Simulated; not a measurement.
# Pb2Ag2Br2O2, a composed functional: a self-consistent calculation at fixed positions

Program: an electronic-structure code (development build), plane waves with its own PAW datasets. The cell is strained, with displaced atoms. It was generated, and needn't be a real material.

## Input

Lengths are in Å, energies in eV and positions fractional. Keys for the starting density, mixing and convergence are left out.

```yaml
crystal:
  lattice:
    - [4.089193, -0.00963, 0.011615]
    - [-0.00963, 4.088974, -0.000807]
    - [0.032299, -0.002244, 11.351232]
  atoms:
    - { symbol: Pb, position: [0.285871, 0.234497, 0.889144] }
    - { symbol: Pb, position: [0.722096, 0.763607, 0.113596] }
    - { symbol: Ag, position: [0.23993, 0.236564, 0.336735] }
    - { symbol: Ag, position: [0.758264, 0.756849, 0.663224] }
    - { symbol: Br, position: [0.235796, 0.260628, 0.586488] }
    - { symbol: Br, position: [0.748743, 0.7492, 0.397629] }
    - { symbol: O, position: [0.749413, 0.232839, 0.999235] }
    - { symbol: O, position: [0.254948, 0.780324, 0.000576] }
kpoints:
  mp_grid: { grid: [5, 5, 2], shift: [0.5, 0.0, 0.5] }
magnetization:
  spin_polarized: false
scf:
  occupations: { method: gaussian, width: 0.011 }
  lower_state_search: "off"
hamiltonian:
  pseudopotentials: { kind: paw }
  xc: { exchange: r2scan, correlation: pbe }
basis:
  ecutwfc: 500
```

## Result

- Free energy: -45767.0479 eV per cell, -5720.8810 eV per atom (its zero depends on the PAW datasets)
- Energy extrapolated to zero smearing: -45767.0479 eV per cell
- Valence electrons: 92
- k-points at the start of the run: 25
- Spin: not polarised

Electrons near each atom are the smooth valence density's integral over a sphere (radii in Å: Pb 1.40, Ag 1.40, Br 1.40, O 0.95). The spheres may overlap, only waves up to 11 Å⁻¹ are summed, and the values aren't ionic charges.

| Atom | Electrons |
|---|---|
| Pb 1 | 11.89 |
| Pb 2 | 11.87 |
| Ag 3 | 17.79 |
| Ag 4 | 17.75 |
| Br 5 | 6.10 |
| Br 6 | 6.11 |
| O 7 | 5.62 |
| O 8 | 5.63 |

Long-wave Fourier components of the smooth valence density, as its integral over the cell times exp(-iG·r), in electrons:

| h k l | d, Å | Re | Im |
|---|---|---|---|
| 0 0 1 | 11.351 | 2.03 | -0.71 |
| 0 0 2 | 5.676 | 3.70 | 0.36 |
| 1 0 0 | 4.089 | -1.87 | 0.12 |
| 0 1 0 | 4.089 | 4.86 | -0.01 |
| 1 0 1 | 3.854 | -12.6 | -0.02 |
| 0 1 -1 | 3.847 | 10.3 | 0.65 |
| 0 1 1 | 3.846 | -6.14 | -0.56 |
| 1 0 -1 | 3.840 | 4.40 | 0.39 |
| 0 0 3 | 3.784 | 31.4 | 0.53 |
| 1 0 2 | 3.327 | 32.3 | -1.42 |
| 0 1 -2 | 3.318 | -33.2 | -1.72 |
| 0 1 2 | 3.317 | 34.7 | -0.20 |
| 1 0 -2 | 3.309 | -34.7 | -0.31 |
| 1 -1 0 | 2.898 | 35.1 | -0.63 |

This state isn't known to be the ground state.
